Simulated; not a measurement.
# YRh, HSE06: a self-consistent calculation at fixed positions

Program: an electronic-structure code (development build), plane waves with its own PAW datasets. The cell is a known structure type with other elements put in, then strained and with its atoms displaced. It was generated, and needn't be a real material.

## Input

Lengths are in Å, energies in eV and positions fractional. Keys for the starting density, mixing and convergence are left out.

```yaml
crystal:
  lattice:
    - [3.41715, 0.026019, -0.014264]
    - [0.026019, 3.407723, -0.000179]
    - [-0.014264, -0.000179, 3.436655]
  atoms:
    - { symbol: "Y", position: [0.609349, 0.55702, 0.525826] }
    - { symbol: Rh, position: [0.983062, 0.033143, 0.975454], spin: 1.0 }
kpoints:
  mp_grid: { grid: [3, 3, 3], shift: [0, 0, 0] }
magnetization:
  spin_polarized: true
scf:
  occupations: { method: fermi_dirac }
hamiltonian:
  pseudopotentials: { kind: paw }
  xc: hse06
basis:
  ecutwfc: 420
```

## Result

The hybrid ran on the mesh above. Its free energy and density were then corrected to a 5×5×5 mesh, by adding the change that a PBE run showed between the two meshes.

- Free energy: -10257.4416 eV per cell, -5128.7208 eV per atom (its zero depends on the PAW datasets)
- Valence electrons: 28
- k-points at the start of the run: 14
- Spin: collinear, with every site's spin moment under 0.01 μB

Electrons near each atom are the smooth valence density's integral over a sphere (radii in Å: Y 1.40, Rh 1.40). The spheres may overlap, only waves up to 11 Å⁻¹ are summed, and the values aren't ionic charges.

| Atom | Electrons |
|---|---|
| Y 1 | 9.07 |
| Rh 2 | 16.39 |

Long-wave Fourier components of the smooth valence density, as its integral over the cell times exp(-iG·r), in electrons:

| h k l | d, Å | Re | Im |
|---|---|---|---|
| 0 0 1 | 3.437 | 5.87 | 2.85 |
| 1 0 0 | 3.417 | 7.17 | 5.16 |
| 0 1 0 | 3.407 | 6.05 | -0.35 |
| 1 0 -1 | 2.433 | 12.2 | -2.41 |
| 1 1 0 | 2.431 | 10.6 | -4.29 |
| 0 1 -1 | 2.420 | 11.9 | -3.84 |
| 0 1 1 | 2.420 | 12.0 | -2.40 |
| 1 0 1 | 2.413 | 10.9 | -0.69 |
| 1 -1 0 | 2.394 | 11.8 | 1.40 |
| 1 1 -1 | 1.990 | 4.54 | 0.53 |
| 1 1 1 | 1.979 | 5.46 | 2.97 |
| 1 -1 -1 | 1.970 | 3.63 | 1.50 |
| 1 -1 1 | 1.959 | 3.26 | 4.18 |
| 0 0 2 | 1.718 | 6.68 | 0.94 |

This state isn't known to be the ground state.
